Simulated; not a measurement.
# Cd2V4, PBE: a self-consistent calculation at fixed positions

Program: an electronic-structure code (development build), plane waves with its own PAW datasets. The cell is disordered. It was generated, and needn't be a real material.

## Input

Lengths are in Å, energies in eV and positions fractional. Keys for the starting density, mixing and convergence are left out.

```yaml
crystal:
  lattice:
    - [4.760934, -1.498324, -0.208859]
    - [3.785032, 4.194687, -0.697565]
    - [1.547393, 0.041078, 4.628889]
  atoms:
    - { symbol: Cd, position: [0.234362, 0.202644, 0.032274] }
    - { symbol: Cd, position: [0.769423, 0.05662, 0.184212] }
    - { symbol: V, position: [0.696858, 0.715743, 0.885066] }
    - { symbol: V, position: [0.244682, 0.4243, 0.500626] }
    - { symbol: V, position: [0.367268, 0.858445, 0.466735] }
    - { symbol: V, position: [0.789768, 0.250192, 0.656958] }
kpoints:
  mp_grid: { grid: [4, 4, 4], shift: [0.5, 0.5, 0.0] }
magnetization:
  spin_polarized: false
scf:
  occupations: { method: fermi_dirac }
  lower_state_search: "off"
hamiltonian:
  pseudopotentials: { kind: paw }
  xc: pbe
basis:
  ecutwfc: 420
```

## Result

- Free energy: -28152.0152 eV per cell, -4692.0025 eV per atom (its zero depends on the PAW datasets)
- Energy extrapolated to zero smearing: -28151.8200 eV per cell
- Valence electrons: 92
- k-points at the start of the run: 32
- Spin: not polarised

Electrons near each atom are the smooth valence density's integral over a sphere (radii in Å: Cd 1.40, V 1.40). The spheres may overlap, only waves up to 11 Å⁻¹ are summed, and the values aren't ionic charges.

| Atom | Electrons |
|---|---|
| Cd 1 | 18.99 |
| Cd 2 | 19.02 |
| V 3 | 11.83 |
| V 4 | 11.94 |
| V 5 | 11.89 |
| V 6 | 11.96 |

Long-wave Fourier components of the smooth valence density, as its integral over the cell times exp(-iG·r), in electrons:

| h k l | d, Å | Re | Im |
|---|---|---|---|
| 0 1 0 | 5.172 | 16.0 | -19.2 |
| 0 0 1 | 4.713 | 4.20 | -4.95 |
| 1 0 0 | 4.405 | -3.81 | 1.73 |
| 1 1 0 | 4.338 | -9.78 | -0.96 |
| 1 0 1 | 3.692 | 0.30 | 8.44 |
| 1 1 1 | 3.635 | -4.37 | -3.35 |
| 0 1 -1 | 3.499 | 15.1 | 9.37 |
| 0 1 1 | 3.468 | 6.50 | -22.9 |
| 1 0 -1 | 2.889 | 7.29 | 8.26 |
| 1 1 -1 | 2.879 | -28.4 | -0.09 |
| 1 -1 0 | 2.832 | 5.31 | 20.5 |
| 1 2 0 | 2.779 | 17.9 | -3.04 |
| 1 -1 1 | 2.619 | 32.2 | -4.41 |
| 0 2 0 | 2.586 | -12.1 | -4.42 |

This state isn't known to be the ground state.
